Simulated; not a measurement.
# Ba2Cr4O8, PBE +U: a self-consistent calculation at fixed positions

Program: an electronic-structure code (development build), plane waves with its own PAW datasets. The cell is a known structure type with other elements put in, at an estimated volume. It was generated, and needn't be a real material.

## Input

Lengths are in Å, energies in eV and positions fractional. Keys for the starting density, mixing and convergence are left out.

```yaml
crystal:
  lattice:
    - [0.0, 4.5543932, 4.5543932]
    - [4.5543932, 0.0, 4.5543932]
    - [4.5543932, 4.5543932, 0.0]
  atoms:
    - { symbol: Ba, position: [0.375, 0.375, 0.375] }
    - { symbol: Ba, position: [0.625, 0.625, 0.625] }
    - { symbol: Cr, position: [0.0, 0.0, 0.0] }
    - { symbol: Cr, position: [0.5, 0.0, 0.0] }
    - { symbol: Cr, position: [0.0, 0.0, 0.5] }
    - { symbol: Cr, position: [0.0, 0.5, 0.0] }
    - { symbol: O, position: [0.22968, 0.22968, 0.22968] }
    - { symbol: O, position: [0.18904, 0.77032, 0.77032] }
    - { symbol: O, position: [0.22968, 0.22968, 0.81096] }
    - { symbol: O, position: [0.77032, 0.18904, 0.77032] }
    - { symbol: O, position: [0.81096, 0.22968, 0.22968] }
    - { symbol: O, position: [0.77032, 0.77032, 0.77032] }
    - { symbol: O, position: [0.22968, 0.81096, 0.22968] }
    - { symbol: O, position: [0.77032, 0.77032, 0.18904] }
kpoints:
  mp_grid: { grid: [4, 4, 4], shift: [0.0, 0.0, 0.0] }
magnetization:
  spin_polarized: true
scf:
  occupations: { method: gaussian, width: 0.0115 }
hamiltonian:
  pseudopotentials: { kind: paw }
  xc: pbe
  hubbard:
    projectors: all-electron-ortho-atomic
    sites: [{ species: Cr, l: d, u_eff: 3.96 }]
basis:
  ecutwfc: 420
```

## Result

- Free energy: -29948.9700 eV per cell, -2139.2121 eV per atom (its zero depends on the PAW datasets)
- Energy extrapolated to zero smearing: -29948.9700 eV per cell
- Valence electrons: 124
- k-points at the start of the run: 8
- Spin: collinear
- Total spin moment of the cell: about 12.0 μB

Electrons near each atom are the smooth valence density's integral over a sphere (radii in Å: Ba 1.40, Cr 1.40, O 0.95). The spheres may overlap, only waves up to 11 Å⁻¹ are summed, and the values aren't ionic charges. The spin moments are the program's own, from other spheres that don't overlap.

| Atom | Electrons | Spin moment, μB |
|---|---|---|
| Ba 1 | 7.74 | -0.01 |
| Ba 2 | 7.74 | -0.01 |
| Cr 3 | 13.34 | 2.67 |
| Cr 4 | 13.34 | 2.67 |
| Cr 5 | 13.34 | 2.67 |
| Cr 6 | 13.34 | 2.67 |
| O 7 | 5.70 | -0.10 |
| O 8 | 5.70 | -0.10 |
| O 9 | 5.70 | -0.10 |
| O 10 | 5.70 | -0.10 |
| O 11 | 5.70 | -0.10 |
| O 12 | 5.70 | -0.10 |
| O 13 | 5.70 | -0.10 |
| O 14 | 5.70 | -0.10 |

Long-wave Fourier components of the smooth valence density, as its integral over the cell times exp(-iG·r), in electrons:

| h k l | d, Å | Re | Im |
|---|---|---|---|
| 0 0 1 | 5.259 | 22.5 | 0.00 |
| 0 1 0 | 5.259 | 22.5 | 0.00 |
| 1 0 0 | 5.259 | 22.5 | 0.00 |
| 1 1 1 | 5.259 | -22.5 | 0.00 |
| 0 1 -1 | 3.220 | 10.4 | 0.00 |
| 1 0 -1 | 3.220 | 10.4 | 0.00 |
| 1 1 2 | 3.220 | -10.4 | 0.00 |
| 1 -1 0 | 3.220 | 10.4 | 0.00 |
| 1 2 1 | 3.220 | -10.4 | 0.00 |
| 2 1 1 | 3.220 | -10.4 | 0.00 |
| 0 1 2 | 2.746 | 19.2 | 0.00 |
| 0 2 1 | 2.746 | 19.2 | 0.00 |
| 1 0 2 | 2.746 | 19.2 | 0.00 |
| 1 1 -1 | 2.746 | -19.2 | 0.00 |

This state isn't known to be the ground state.
